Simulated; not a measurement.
# Zn2Ti4Se8, PBE: a self-consistent calculation at fixed positions

Program: an electronic-structure code (development build), plane waves with its own PAW datasets. The cell is a known structure type with other elements put in, at an estimated volume. It was generated, and needn't be a real material.

## Input

Lengths are in Å, energies in eV and positions fractional. Keys for the starting density, mixing and convergence are left out.

```yaml
crystal:
  lattice:
    - [0.0, 5.278239, 5.278239]
    - [5.278239, 0.0, 5.278239]
    - [5.278239, 5.278239, 0.0]
  atoms:
    - { symbol: Zn, position: [0.0, 0.0, 0.0] }
    - { symbol: Zn, position: [0.25, 0.25, 0.25] }
    - { symbol: Ti, position: [0.625, 0.625, 0.625] }
    - { symbol: Ti, position: [0.125, 0.625, 0.625] }
    - { symbol: Ti, position: [0.625, 0.625, 0.125] }
    - { symbol: Ti, position: [0.625, 0.125, 0.625] }
    - { symbol: Se, position: [0.3849, 0.3849, 0.3849] }
    - { symbol: Se, position: [0.4047, 0.8651, 0.8651] }
    - { symbol: Se, position: [0.3849, 0.3849, 0.8453] }
    - { symbol: Se, position: [0.8651, 0.4047, 0.8651] }
    - { symbol: Se, position: [0.8453, 0.3849, 0.3849] }
    - { symbol: Se, position: [0.8651, 0.8651, 0.8651] }
    - { symbol: Se, position: [0.3849, 0.8453, 0.3849] }
    - { symbol: Se, position: [0.8651, 0.8651, 0.4047] }
kpoints:
  mp_grid: { grid: [3, 3, 3], shift: [0.0, 0.0, 0.0] }
magnetization:
  spin_polarized: false
scf:
  occupations: { method: fermi_dirac }
  lower_state_search: "off"
hamiltonian:
  pseudopotentials: { kind: paw }
  xc: pbe
basis:
  ecutwfc: 420
```

## Result

- Free energy: -60402.7150 eV per cell, -4314.4796 eV per atom (its zero depends on the PAW datasets)
- Energy extrapolated to zero smearing: -60402.5442 eV per cell
- Valence electrons: 200
- k-points at the start of the run: 4
- Spin: not polarised

Electrons near each atom are the smooth valence density's integral over a sphere (radii in Å: Zn 1.40, Ti 1.40, Se 1.40). The spheres may overlap, only waves up to 11 Å⁻¹ are summed, and the values aren't ionic charges.

| Atom | Electrons |
|---|---|
| Zn 1 | 11.26 |
| Zn 2 | 11.26 |
| Ti 3 | 11.03 |
| Ti 4 | 11.03 |
| Ti 5 | 11.03 |
| Ti 6 | 11.03 |
| Se 7 | 15.22 |
| Se 8 | 15.22 |
| Se 9 | 15.22 |
| Se 10 | 15.22 |
| Se 11 | 15.22 |
| Se 12 | 15.22 |
| Se 13 | 15.22 |
| Se 14 | 15.22 |

Long-wave Fourier components of the smooth valence density, as its integral over the cell times exp(-iG·r), in electrons:

| h k l | d, Å | Re | Im |
|---|---|---|---|
| 0 0 1 | 6.095 | -11.4 | 11.4 |
| 0 1 0 | 6.095 | -11.4 | 11.4 |
| 1 0 0 | 6.095 | -11.4 | 11.4 |
| 1 1 1 | 6.095 | -11.4 | -11.4 |
| 1 2 1 | 3.732 | 20.0 | 0.00 |
| 2 1 1 | 3.732 | 20.0 | 0.00 |
| 0 1 -1 | 3.732 | 20.0 | 0.00 |
| 1 0 -1 | 3.732 | 20.0 | 0.00 |
| 1 1 2 | 3.732 | 20.0 | 0.00 |
| 1 -1 0 | 3.732 | 20.0 | 0.00 |
| 0 1 2 | 3.183 | 17.4 | 17.4 |
| 0 2 1 | 3.183 | 17.4 | 17.4 |
| 1 0 2 | 3.183 | 17.4 | 17.4 |
| 1 1 -1 | 3.183 | 17.4 | -17.4 |

This state isn't known to be the ground state.
